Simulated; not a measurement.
# Bi2Li2F8P, a composed functional: a self-consistent calculation at fixed positions

Program: an electronic-structure code (development build), plane waves with its own PAW datasets. The cell is a crystal's, with a point defect. It was generated, and needn't be a real material.

## Input

Lengths are in Å, energies in eV and positions fractional. Keys for the starting density, mixing and convergence are left out.

```yaml
crystal:
  lattice:
    - [-0.00106, 5.5592, -0.001042]
    - [5.561074, -0.00106, 0.000853]
    - [2.779097, 2.780183, -5.937145]
  atoms:
    - { symbol: Bi, position: [0.992805, 0.009982, 0.002379] }
    - { symbol: Bi, position: [0.734296, 0.254802, 0.510829] }
    - { symbol: Li, position: [0.526194, 0.497161, 0.984214] }
    - { symbol: Li, position: [0.239399, 0.76191, 0.482106] }
    - { symbol: F, position: [0.332952, 0.387594, 0.633114] }
    - { symbol: F, position: [0.131252, 0.261905, 0.176179] }
    - { symbol: F, position: [0.044654, 0.949764, 0.657843] }
    - { symbol: F, position: [0.687004, 0.572277, 0.159172] }
    - { symbol: F, position: [0.436995, 0.883441, 0.84539] }
    - { symbol: F, position: [0.638244, 0.004291, 0.323296] }
    - { symbol: F, position: [0.734178, 0.317034, 0.831004] }
    - { symbol: F, position: [0.052185, 0.682426, 0.352494] }
    - { symbol: P, position: [0.760013, 0.640198, 0.626086] }
kpoints:
  mp_grid: { grid: [4, 4, 3], shift: [0.5, 0.5, 0.5] }
magnetization:
  spin_polarized: false
scf:
  occupations: { method: gaussian, width: 0.0121 }
  lower_state_search: "off"
hamiltonian:
  pseudopotentials: { kind: paw }
  xc: { exchange: slater, correlation: none }
basis:
  ecutwfc: 420
```

## Result

- Free energy: -30993.8675 eV per cell, -2384.1437 eV per atom (its zero depends on the PAW datasets)
- Energy extrapolated to zero smearing: -30993.8673 eV per cell
- Valence electrons: 97
- k-points at the start of the run: 24
- Spin: not polarised

Electrons near each atom are the smooth valence density's integral over a sphere (radii in Å: Bi 1.40, Li 1.40, F 0.96, P 1.39). The spheres may overlap, only waves up to 11 Å⁻¹ are summed, and the values aren't ionic charges.

| Atom | Electrons |
|---|---|
| Bi 1 | 12.40 |
| Bi 2 | 12.61 |
| Li 3 | 3.54 |
| Li 4 | 3.53 |
| F 5 | 6.62 |
| F 6 | 6.60 |
| F 7 | 6.61 |
| F 8 | 6.60 |
| F 9 | 6.61 |
| F 10 | 6.62 |
| F 11 | 6.74 |
| F 12 | 6.67 |
| P 13 | 4.97 |

Long-wave Fourier components of the smooth valence density, as its integral over the cell times exp(-iG·r), in electrons:

| h k l | d, Å | Re | Im |
|---|---|---|---|
| 0 0 1 | 5.937 | -4.18 | 2.24 |
| 0 1 0 | 5.037 | 7.56 | -8.75 |
| 0 1 1 | 5.035 | 10.5 | 5.93 |
| 1 0 1 | 5.035 | 6.03 | -9.77 |
| 1 0 0 | 5.034 | 8.35 | 13.7 |
| 1 -1 0 | 3.932 | 2.38 | -4.42 |
| 1 1 1 | 3.931 | 2.95 | -4.35 |
| 1 -1 1 | 3.279 | 20.3 | 2.94 |
| 1 -1 -1 | 3.278 | 11.6 | 4.03 |
| 1 1 2 | 3.278 | 15.7 | 2.00 |
| 1 1 0 | 3.277 | 17.8 | -1.49 |
| 0 1 -1 | 3.225 | 1.47 | -1.15 |
| 1 0 2 | 3.225 | -0.40 | -2.66 |
| 0 1 2 | 3.224 | -4.51 | 4.19 |

This state isn't known to be the ground state.
